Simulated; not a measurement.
# Sb2Rb6, PBE: a self-consistent calculation at fixed positions

Program: an electronic-structure code (development build), plane waves with its own PAW datasets. The cell is a known structure type with other elements put in, at an estimated volume. It was generated, and needn't be a real material.

## Input

Lengths are in Å, energies in eV and positions fractional. Keys for the starting density, mixing and convergence are left out.

```yaml
crystal:
  lattice:
    - [6.101715, 0.0, 0.0]
    - [-3.050857, 5.284244, 0.0]
    - [0.0, 0.0, 10.818143]
  atoms:
    - { symbol: Sb, position: [0.3333, 0.6667, 0.25] }
    - { symbol: Sb, position: [0.6666, 0.3333, 0.75] }
    - { symbol: Rb, position: [0.0, 0.0, 0.25] }
    - { symbol: Rb, position: [0.0, 0.0, 0.75] }
    - { symbol: Rb, position: [0.3333, 0.6667, 0.5833] }
    - { symbol: Rb, position: [0.6666, 0.3333, 0.0833] }
    - { symbol: Rb, position: [0.3333, 0.6667, 0.9167] }
    - { symbol: Rb, position: [0.6667, 0.3334, 0.4167] }
kpoints:
  mp_grid: { grid: [4, 4, 2], shift: [0.0, 0.0, 0.0] }
magnetization:
  spin_polarized: false
scf:
  occupations: { method: fermi_dirac }
  lower_state_search: "off"
hamiltonian:
  pseudopotentials: { kind: paw }
  xc: pbe
basis:
  ecutwfc: 420
```

## Result

- Free energy: -32575.6706 eV per cell, -4071.9588 eV per atom (its zero depends on the PAW datasets)
- Energy extrapolated to zero smearing: -32575.6566 eV per cell
- Valence electrons: 84
- k-points at the start of the run: 20
- Spin: not polarised

Electrons near each atom are the smooth valence density's integral over a sphere (radii in Å: Sb 1.40, Rb 1.40). The spheres may overlap, only waves up to 11 Å⁻¹ are summed, and the values aren't ionic charges.

| Atom | Electrons |
|---|---|
| Sb 1 | 13.12 |
| Sb 2 | 13.12 |
| Rb 3 | 7.49 |
| Rb 4 | 7.49 |
| Rb 5 | 7.47 |
| Rb 6 | 7.47 |
| Rb 7 | 7.47 |
| Rb 8 | 7.47 |

Long-wave Fourier components of the smooth valence density, as its integral over the cell times exp(-iG·r), in electrons:

| h k l | d, Å | Re | Im |
|---|---|---|---|
| 0 0 2 | 5.409 | -25.8 | 0.00 |
| 0 1 0 | 5.284 | -12.8 | 0.00 |
| 1 0 0 | 5.284 | -12.8 | -0.01 |
| 1 -1 0 | 5.284 | -12.8 | -0.01 |
| 0 1 1 | 4.748 | 10.2 | 0.00 |
| 0 1 -1 | 4.748 | -10.1 | 0.00 |
| 1 0 1 | 4.748 | -10.1 | -0.01 |
| 1 0 -1 | 4.748 | 10.1 | 0.00 |
| 1 -1 1 | 4.748 | 10.1 | 0.00 |
| 1 -1 -1 | 4.748 | -10.1 | 0.00 |
| 0 1 2 | 3.780 | -5.47 | 0.00 |
| 0 1 -2 | 3.780 | -5.47 | 0.00 |
| 1 0 2 | 3.780 | -5.47 | 0.00 |
| 1 0 -2 | 3.780 | -5.46 | 0.00 |

This state isn't known to be the ground state.
